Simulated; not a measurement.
# S2TlCo2, LDA +U: a self-consistent calculation at fixed positions

Program: an electronic-structure code (development build), plane waves with its own PAW datasets. The cell is strained, with displaced atoms. It was generated, and needn't be a real material.

## Input

Lengths are in Å, energies in eV and positions fractional. Keys for the starting density, mixing and convergence are left out.

```yaml
crystal:
  lattice:
    - [0.073426, 3.806118, 0.056655]
    - [3.654497, 0.073426, 0.057653]
    - [1.764129, 1.841666, -6.499125]
  atoms:
    - { symbol: S, position: [0.318042, 0.341782, 0.304519], spin: 0.0 }
    - { symbol: S, position: [0.58418, 0.645657, 0.697187], spin: 0.0 }
    - { symbol: Tl, position: [0.988803, 0.014235, 0.993394], spin: 0.0 }
    - { symbol: Co, position: [0.735648, 0.269189, 0.491608], spin: 3.0 }
    - { symbol: Co, position: [0.236912, 0.787345, 0.515949], spin: 3.0 }
kpoints:
  mp_grid: { grid: [5, 5, 3], shift: [0.5, 0.5, 0.5] }
magnetization:
  spin_polarized: true
scf:
  occupations: { method: fermi_dirac, width: 0.0862 }
hamiltonian:
  pseudopotentials: { kind: paw }
  xc: lda
  hubbard:
    projectors: all-electron-ortho-atomic
    sites: [{ species: Co, l: d, u: 7.11, j: 0.67 }]
    double_counting: amf
basis:
  ecutwfc: 420
```

## Result

- Free energy: -23016.5534 eV per cell, -4603.3107 eV per atom (its zero depends on the PAW datasets)
- Energy extrapolated to zero smearing: -23016.5356 eV per cell
- Valence electrons: 59
- k-points at the start of the run: 38
- Spin: collinear
- Total spin moment of the cell: about -0.1 μB

Electrons near each atom are the smooth valence density's integral over a sphere (radii in Å: S 1.32, Tl 1.40, Co 1.39). The spheres may overlap, only waves up to 11 Å⁻¹ are summed, and the values aren't ionic charges. The spin moments are the program's own, from other spheres that don't overlap.

| Atom | Electrons | Spin moment, μB |
|---|---|---|
| S 1 | 5.57 | -0.02 |
| S 2 | 5.73 | 0.00 |
| Tl 3 | 11.17 | -0.01 |
| Co 4 | 16.98 | -0.05 |
| Co 5 | 17.11 | 0.05 |

Long-wave Fourier components of the smooth valence density, as the integral over the cell of the density times exp(-iG·r), in electrons:

| h k l | d, Å | Re | Im |
|---|---|---|---|
| 0 0 1 | 6.552 | -23.7 | 1.23 |
| 1 0 0 | 3.681 | 3.64 | -0.85 |
| 1 0 1 | 3.624 | 7.15 | 0.07 |
| 0 1 0 | 3.545 | 5.69 | -1.15 |
| 0 1 1 | 3.490 | 0.64 | 0.21 |
| 0 0 2 | 3.276 | 28.6 | -0.57 |
| 1 0 -1 | 2.910 | 9.33 | 1.43 |
| 0 1 -1 | 2.844 | 11.4 | -0.69 |
| 1 0 2 | 2.828 | 7.10 | 2.24 |
| 0 1 2 | 2.761 | 15.4 | -1.04 |
| 1 1 1 | 2.686 | -13.2 | 4.30 |
| 1 -1 0 | 2.584 | -12.8 | -4.08 |
| 1 1 0 | 2.523 | 27.5 | -2.48 |
| 1 1 2 | 2.449 | 25.6 | -3.22 |

This state isn't known to be the ground state.
